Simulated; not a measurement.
# Nb6S8, r2SCAN: a self-consistent calculation at fixed positions

Program: an electronic-structure code (development build), plane waves with its own PAW datasets. The system is an isolated atom, molecule or cluster in a periodic box.

## Input

Lengths are in Å, energies in eV and positions fractional. Keys for the starting density, mixing and convergence are left out.

```yaml
crystal:
  lattice:
    - [16.059704, 0.0, 0.0]
    - [0.0, 16.059704, 0.0]
    - [0.0, 0.0, 16.059704]
  atoms:
    - { symbol: Nb, position: [0.5, 0.5, 0.5], spin: 1 }
    - { symbol: S, position: [0.5, 0.385783232, 0.593059589] }
    - { symbol: S, position: [0.499990108, 0.385766098, 0.406940411] }
    - { symbol: S, position: [0.598924685, 0.557125518, 0.593059589] }
    - { symbol: S, position: [0.598914792, 0.557108384, 0.406940411] }
    - { symbol: S, position: [0.401065423, 0.557108384, 0.406940411] }
    - { symbol: S, position: [0.401075315, 0.557125518, 0.593059589] }
    - { symbol: Nb, position: [0.401075315, 0.328657714, 0.5], spin: 1 }
    - { symbol: Nb, position: [0.598924685, 0.671342286, 0.5], spin: 1 }
    - { symbol: Nb, position: [0.401075315, 0.671342286, 0.5], spin: 1 }
    - { symbol: Nb, position: [0.302150631, 0.5, 0.5], spin: 1 }
    - { symbol: Nb, position: [0.598924685, 0.328657714, 0.5], spin: 1 }
    - { symbol: S, position: [0.697839477, 0.385766098, 0.406940411] }
    - { symbol: S, position: [0.499990108, 0.728450669, 0.406940411] }
kpoints:
  mp_grid: { grid: [1, 1, 1], shift: [0.0, 0.0, 0.0] }
magnetization:
  spin_polarized: true
scf:
  occupations: { method: methfessel_paxton, width: 0.0797 }
hamiltonian:
  pseudopotentials: { kind: paw }
  xc: r2scan
basis:
  ecutwfc: 500
```

## Result

- Free energy: -34624.1241 eV per cell, -2473.1517 eV per atom (its zero depends on the PAW datasets)
- Energy extrapolated to zero smearing: -34624.1241 eV per cell
- Valence electrons: 126
- k-points at the start of the run: 1
- Spin: collinear
- Total spin moment of the cell: about 2.0 μB

Electrons near each atom are the smooth valence density's integral over a sphere (radii in Å: Nb 1.40, S 1.32). The spheres may overlap, only waves up to 11 Å⁻¹ are summed, and the values aren't ionic charges. The spin moments are the program's own, from other spheres that don't overlap.

| Atom | Electrons | Spin moment, μB |
|---|---|---|
| Nb 1 | 11.83 | 0.06 |
| S 2 | 5.63 | 0.00 |
| S 3 | 5.60 | 0.02 |
| S 4 | 5.45 | 0.02 |
| S 5 | 5.42 | 0.01 |
| S 6 | 5.61 | -0.02 |
| S 7 | 5.62 | -0.02 |
| Nb 8 | 11.37 | -1.27 |
| Nb 9 | 11.36 | -0.69 |
| Nb 10 | 11.43 | 0.90 |
| Nb 11 | 11.37 | 1.30 |
| Nb 12 | 11.37 | 0.83 |
| S 13 | 5.17 | -0.09 |
| S 14 | 5.42 | 0.01 |

Long-wave Fourier components of the smooth valence density, as its integral over the cell times exp(-iG·r), in electrons:

| h k l | d, Å | Re | Im |
|---|---|---|---|
| 0 0 1 | 16.060 | -114 | -6.75 |
| 0 1 0 | 16.060 | -85.5 | 2.40 |
| 1 0 0 | 16.060 | -96.4 | -6.00 |
| 0 1 1 | 11.356 | 78.2 | 0.88 |
| 0 1 -1 | 11.356 | 76.1 | -4.70 |
| 1 0 1 | 11.356 | 90.5 | 11.1 |
| 1 0 -1 | 11.356 | 84.2 | 2.54 |
| 1 1 0 | 11.356 | 67.4 | 3.77 |
| 1 -1 0 | 11.356 | 59.8 | 10.8 |
| 1 1 1 | 9.272 | -64.9 | -8.16 |
| 1 1 -1 | 9.272 | -55.6 | -1.81 |
| 1 -1 1 | 9.272 | -54.0 | -9.65 |
| 1 -1 -1 | 9.272 | -54.3 | -11.6 |
| 0 0 2 | 8.030 | 86.0 | 10.3 |

This state isn't known to be the ground state.
